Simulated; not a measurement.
# TaScO3, r2SCAN: a self-consistent calculation at fixed positions

Program: an electronic-structure code (development build), plane waves with its own PAW datasets. The cell is a known structure type with other elements put in, then strained and with its atoms displaced. It was generated, and needn't be a real material.

## Input

Lengths are in Å, energies in eV and positions fractional. Keys for the starting density, mixing and convergence are left out.

```yaml
crystal:
  lattice:
    - [3.853843, -0.010058, -0.013929]
    - [-0.010058, 3.82267, -0.019946]
    - [-0.013929, -0.019946, 3.883802]
  atoms:
    - { symbol: Ta, position: [0.526218, 0.474717, 0.476043] }
    - { symbol: Sc, position: [0.987229, 0.997572, 0.006443] }
    - { symbol: O, position: [0.472551, 0.516495, 0.974546] }
    - { symbol: O, position: [0.001918, 0.517654, 0.51096] }
    - { symbol: O, position: [0.481682, 0.983582, 0.502587] }
kpoints:
  mp_grid: { grid: [5, 5, 5], shift: [0.0, 0.0, 0.5] }
magnetization:
  spin_polarized: false
scf:
  occupations: { method: fermi_dirac }
  lower_state_search: "off"
hamiltonian:
  pseudopotentials: { kind: paw }
  xc: r2scan
basis:
  ecutwfc: 500
```

## Result

- Free energy: -13794.5569 eV per cell, -2758.9114 eV per atom (its zero depends on the PAW datasets)
- Energy extrapolated to zero smearing: -13794.4916 eV per cell
- Valence electrons: 42
- k-points at the start of the run: 63
- Spin: not polarised

Electrons near each atom are the smooth valence density's integral over a sphere (radii in Å: Ta 1.40, Sc 1.40, O 0.95). The spheres may overlap, only waves up to 11 Å⁻¹ are summed, and the values aren't ionic charges.

| Atom | Electrons |
|---|---|
| Ta 1 | 12.61 |
| Sc 2 | 9.37 |
| O 3 | 5.86 |
| O 4 | 5.90 |
| O 5 | 5.90 |

Long-wave Fourier components of the smooth valence density, as its integral over the cell times exp(-iG·r), in electrons:

| h k l | d, Å | Re | Im |
|---|---|---|---|
| 0 0 1 | 3.884 | -5.81 | -0.33 |
| 1 0 0 | 3.854 | -5.65 | 0.46 |
| 0 1 0 | 3.822 | -5.66 | 0.42 |
| 1 0 -1 | 2.745 | 7.12 | -0.87 |
| 0 1 -1 | 2.739 | 7.68 | 0.81 |
| 1 0 1 | 2.726 | 7.70 | -0.48 |
| 1 -1 0 | 2.721 | 6.93 | -0.81 |
| 0 1 1 | 2.710 | 7.03 | 0.26 |
| 1 1 0 | 2.707 | 7.50 | 0.41 |
| 1 1 -1 | 2.234 | 10.9 | 1.65 |
| 1 -1 1 | 2.231 | 10.7 | 2.46 |
| 1 -1 -1 | 2.226 | 11.3 | 3.55 |
| 1 1 1 | 2.208 | 10.7 | 0.47 |
| 0 0 2 | 1.942 | 15.8 | 1.09 |

This state isn't known to be the ground state.
